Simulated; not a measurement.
# H, PBE: a self-consistent calculation at fixed positions

Program: an electronic-structure code (development build), plane waves with its own PAW datasets. The system is an isolated atom, molecule or cluster in a periodic box.

## Input

Lengths are in Å, energies in eV and positions fractional. Keys for the starting density, mixing and convergence are left out.

```yaml
crystal:
  lattice:
    - [8.636629, 0.0, 0.0]
    - [0.0, 9.362531, 0.0]
    - [0.0, 0.0, 8.109255]
  atoms:
    - { symbol: H, position: [0.671543, 0.527753, 0.015738] }
kpoints:
  mp_grid: { grid: [1, 1, 1], shift: [0.0, 0.0, 0.0] }
magnetization:
  spin_polarized: false
scf:
  occupations: { method: fermi_dirac }
  lower_state_search: "off"
hamiltonian:
  pseudopotentials: { kind: paw }
  xc: pbe
basis:
  ecutwfc: 420
```

## Result

- Free energy: -12.6261 eV per cell, -12.6261 eV per atom (its zero depends on the PAW datasets)
- Energy extrapolated to zero smearing: -12.5568 eV per cell
- Valence electrons: 1
- k-points at the start of the run: 1
- Spin: not polarised

Electrons near each atom are the smooth valence density's integral over a sphere (radii in Å: H 0.66). The spheres may overlap, only waves up to 11 Å⁻¹ are summed, and the values aren't ionic charges.

| Atom | Electrons |
|---|---|
| H 1 | 0.42 |

Long-wave Fourier components of the smooth valence density, as its integral over the cell times exp(-iG·r), in electrons:

| h k l | d, Å | Re | Im |
|---|---|---|---|
| 0 1 0 | 9.363 | -0.91 | 0.16 |
| 1 0 0 | 8.637 | -0.43 | 0.81 |
| 0 0 1 | 8.109 | 0.90 | -0.09 |
| 1 1 0 | 6.348 | 0.27 | -0.81 |
| 1 -1 0 | 6.348 | 0.53 | -0.67 |
| 0 1 1 | 6.130 | -0.81 | 0.23 |
| 0 1 -1 | 6.130 | -0.84 | 0.06 |
| 1 0 1 | 5.912 | -0.32 | 0.77 |
| 1 0 -1 | 5.912 | -0.47 | 0.69 |
| 1 1 1 | 4.999 | 0.17 | -0.76 |
| 1 1 -1 | 4.999 | 0.32 | -0.71 |
| 1 -1 1 | 4.999 | 0.42 | -0.66 |
| 1 -1 -1 | 4.999 | 0.54 | -0.56 |
| 0 2 0 | 4.681 | 0.71 | -0.26 |

This state isn't known to be the ground state.
